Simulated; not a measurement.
# Si4Cu4Pr4, a composed functional: a self-consistent calculation at fixed positions

Program: an electronic-structure code (development build), plane waves with its own PAW datasets. The cell is a slab in vacuum. It was generated, and needn't be a real material.

## Input

Lengths are in Å, energies in eV and positions fractional. Keys for the starting density, mixing and convergence are left out.

```yaml
crystal:
  lattice:
    - [4.293291, 0.0, 0.0]
    - [0.037907, 7.917109, 0.0]
    - [0.0, 0.0, 19.057935]
  atoms:
    - { symbol: Si, position: [0.083615, 0.734509, 0.154299] }
    - { symbol: Si, position: [0.576814, 0.741056, 0.342829] }
    - { symbol: Si, position: [0.568159, 0.254309, 0.095987] }
    - { symbol: Si, position: [0.048333, 0.242679, 0.286878] }
    - { symbol: Cu, position: [0.079789, 0.243522, 0.156497] }
    - { symbol: Cu, position: [0.551231, 0.243134, 0.355291] }
    - { symbol: Cu, position: [0.577907, 0.755045, 0.095317] }
    - { symbol: Cu, position: [0.102794, 0.763005, 0.287241] }
    - { symbol: Pr, position: [0.057871, 0.008434, 0.033765] }
    - { symbol: Pr, position: [0.598886, 0.005302, 0.223346] }
    - { symbol: Pr, position: [0.070345, 0.496136, 0.037781] }
    - { symbol: Pr, position: [0.604533, 0.508649, 0.229289] }
kpoints:
  mp_grid: { grid: [4, 3, 1], shift: [0.5, 0.5, 0.0] }
magnetization:
  spin_polarized: false
scf:
  occupations: { method: fermi_dirac, width: 0.067 }
  lower_state_search: "off"
hamiltonian:
  pseudopotentials: { kind: paw }
  xc:
    exchange: { pbe: { weight: 1.0, kappa: 0.898, mu: 0.2396 } }
    correlation: pbesol
basis:
  ecutwfc: 420
```

## Result

- Free energy: -57002.1677 eV per cell, -4750.1806 eV per atom (its zero depends on the PAW datasets)
- Energy extrapolated to zero smearing: -57001.6255 eV per cell
- Valence electrons: 144
- k-points at the start of the run: 6
- Spin: not polarised

Electrons near each atom are the smooth valence density's integral over a sphere (radii in Å: Si 1.40, Cu 1.40, Pr 1.40). The spheres may overlap, only waves up to 11 Å⁻¹ are summed, and the values aren't ionic charges.

| Atom | Electrons |
|---|---|
| Si 1 | 3.39 |
| Si 2 | 3.10 |
| Si 3 | 3.33 |
| Si 4 | 3.24 |
| Cu 5 | 18.68 |
| Cu 6 | 18.22 |
| Cu 7 | 18.56 |
| Cu 8 | 18.58 |
| Pr 9 | 10.39 |
| Pr 10 | 10.43 |
| Pr 11 | 10.42 |
| Pr 12 | 10.43 |

Long-wave Fourier components of the smooth valence density, as the integral over the cell of the density times exp(-iG·r), in electrons:

| h k l | d, Å | Re | Im |
|---|---|---|---|
| 0 0 1 | 19.058 | 40.8 | -103 |
| 0 0 2 | 9.529 | -27.3 | -27.1 |
| 0 1 0 | 7.917 | 3.11 | -0.58 |
| 0 1 1 | 7.311 | -0.81 | 6.72 |
| 0 1 -1 | 7.311 | 1.47 | 11.4 |
| 0 0 3 | 6.353 | 14.8 | -10.8 |
| 0 1 2 | 6.090 | 6.41 | 0.54 |
| 0 1 -2 | 6.090 | -8.63 | 0.18 |
| 0 1 3 | 4.955 | -6.09 | 7.13 |
| 0 1 -3 | 4.955 | 7.02 | 6.19 |
| 0 0 4 | 4.764 | -7.26 | -29.4 |
| 1 0 0 | 4.293 | -0.70 | -1.25 |
| 1 0 1 | 4.188 | 14.9 | 0.48 |
| 1 0 -1 | 4.188 | 14.5 | -7.95 |

This state isn't known to be the ground state. Spin polarisation was switched off, and a magnetic state may lie much lower.
